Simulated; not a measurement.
# Cr4V2C4, PBE0: a self-consistent calculation at fixed positions

Program: an electronic-structure code (development build), plane waves with its own PAW datasets. The cell matches entry 1530865 of the Crystallography Open Database, at 1.049 times its volume per atom.

## Input

Lengths are in Å, energies in eV and positions fractional. Keys for the starting density, mixing and convergence are left out.

```yaml
crystal:
  lattice:
    - [2.900249, 0.0, 0.0]
    - [1.450124, -4.717223, 0.0]
    - [0.0, 0.0, -7.112418]
  atoms:
    - { symbol: Cr, position: [0.142, 0.716, 0.931] }
    - { symbol: Cr, position: [0.858, 0.284, 0.431] }
    - { symbol: Cr, position: [0.858, 0.284, 0.069] }
    - { symbol: Cr, position: [0.142, 0.716, 0.569] }
    - { symbol: V, position: [0.406, 0.188, 0.75] }
    - { symbol: V, position: [0.594, 0.812, 0.25] }
    - { symbol: C, position: [0.755, 0.49, 0.75] }
    - { symbol: C, position: [0.245, 0.51, 0.25] }
    - { symbol: C, position: [0.5, 0.0, 0.0] }
    - { symbol: C, position: [0.5, 0.0, 0.5] }
kpoints:
  mp_grid: { grid: [4, 2, 2], shift: [0, 0, 0] }
magnetization:
  spin_polarized: false
scf:
  occupations: { method: fermi_dirac }
hamiltonian:
  pseudopotentials: { kind: paw }
  xc: pbe0
basis:
  ecutwfc: 420
```

## Result

The hybrid ran on the mesh above. Its free energy and density were then corrected to a 6×4×3 mesh, by adding the change that a PBE run showed between the two meshes.

- Free energy: -20330.6202 eV per cell, -2033.0620 eV per atom (its zero depends on the PAW datasets)
- Valence electrons: 98
- k-points at the start of the run: 12
- Spin: not polarised

Electrons near each atom are the smooth valence density's integral over a sphere (radii in Å: Cr 1.40, V 1.40, C 1.06). The spheres may overlap, only waves up to 11 Å⁻¹ are summed, and the values aren't ionic charges.

| Atom | Electrons |
|---|---|
| Cr 1 | 13.98 |
| Cr 2 | 13.98 |
| Cr 3 | 13.98 |
| Cr 4 | 13.98 |
| V 5 | 13.07 |
| V 6 | 13.07 |
| C 7 | 3.85 |
| C 8 | 3.85 |
| C 9 | 4.14 |
| C 10 | 4.14 |

Long-wave Fourier components of the smooth valence density, as its integral over the cell times exp(-iG·r), in electrons:

| h k l | d, Å | Re | Im |
|---|---|---|---|
| 0 1 0 | 4.717 | -1.75 | 0.00 |
| 0 1 1 | 3.931 | 0.66 | 0.00 |
| 0 1 -1 | 3.931 | -0.66 | 0.00 |
| 0 0 2 | 3.556 | 8.24 | 0.00 |
| 0 1 2 | 2.840 | -2.23 | 0.00 |
| 0 1 -2 | 2.840 | -2.23 | 0.00 |
| 1 0 0 | 2.772 | 5.07 | 0.00 |
| 1 1 0 | 2.772 | 5.07 | 0.00 |
| 1 0 1 | 2.583 | 15.3 | 0.00 |
| 1 0 -1 | 2.583 | -15.3 | 0.00 |
| 1 1 1 | 2.583 | -15.3 | 0.00 |
| 1 1 -1 | 2.583 | 15.3 | 0.00 |
| 0 2 0 | 2.359 | -31.1 | 0.00 |
| 0 2 1 | 2.239 | 13.5 | 0.00 |

This state isn't known to be the ground state.
